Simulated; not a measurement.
# Ni4Hf2, PBE: a self-consistent calculation at fixed positions

Program: an electronic-structure code (development build), plane waves with its own PAW datasets. The cell is strained, with displaced atoms. It was generated, and needn't be a real material.

## Input

Lengths are in Å, energies in eV and positions fractional. Keys for the starting density, mixing and convergence are left out.

```yaml
crystal:
  lattice:
    - [0.06474, 3.475731, 3.392507]
    - [3.442036, 0.001524, 3.455723]
    - [3.477969, 3.574881, -0.034409]
  atoms:
    - { symbol: Ni, position: [0.60545, 0.615683, 0.644837] }
    - { symbol: Ni, position: [0.119376, 0.625253, 0.631745] }
    - { symbol: Ni, position: [0.608518, 0.594512, 0.148327] }
    - { symbol: Ni, position: [0.649723, 0.124217, 0.597459] }
    - { symbol: Hf, position: [0.985163, 0.020462, 0.995578] }
    - { symbol: Hf, position: [0.257243, 0.229263, 0.258681] }
kpoints:
  mp_grid: { grid: [5, 5, 5], shift: [0.5, 0.5, 0.5] }
magnetization:
  spin_polarized: false
scf:
  occupations: { method: gaussian, width: 0.1179 }
  lower_state_search: "off"
hamiltonian:
  pseudopotentials: { kind: paw }
  xc: pbe
basis:
  ecutwfc: 420
```

## Result

- Free energy: -54804.0905 eV per cell, -9134.0151 eV per atom (its zero depends on the PAW datasets)
- Energy extrapolated to zero smearing: -54804.0791 eV per cell
- Valence electrons: 124
- k-points at the start of the run: 63
- Spin: not polarised

Electrons near each atom are the smooth valence density's integral over a sphere (radii in Å: Ni 1.38, Hf 1.40). The spheres may overlap, only waves up to 11 Å⁻¹ are summed, and the values aren't ionic charges.

| Atom | Electrons |
|---|---|
| Ni 1 | 18.00 |
| Ni 2 | 18.03 |
| Ni 3 | 18.04 |
| Ni 4 | 18.04 |
| Hf 5 | 24.04 |
| Hf 6 | 24.03 |

Long-wave Fourier components of the smooth valence density, as its integral over the cell times exp(-iG·r), in electrons:

| h k l | d, Å | Re | Im |
|---|---|---|---|
| 0 0 1 | 4.063 | -3.87 | 0.05 |
| 1 1 1 | 4.011 | -0.62 | -2.46 |
| 0 1 0 | 4.009 | -1.18 | -4.03 |
| 1 0 0 | 3.913 | -2.44 | 2.57 |
| 1 0 1 | 3.522 | 0.92 | 4.22 |
| 1 1 0 | 3.440 | 8.60 | -1.58 |
| 0 1 1 | 3.426 | -4.88 | -3.54 |
| 0 1 -1 | 2.497 | 30.4 | 1.15 |
| 1 1 2 | 2.493 | 29.9 | 2.50 |
| 1 2 1 | 2.439 | 28.6 | 2.54 |
| 2 1 1 | 2.427 | 29.1 | -0.03 |
| 1 -1 0 | 2.421 | 28.9 | 1.87 |
| 1 0 -1 | 2.417 | 28.7 | -3.76 |
| 1 0 2 | 2.147 | 30.9 | 29.6 |

This state isn't known to be the ground state.
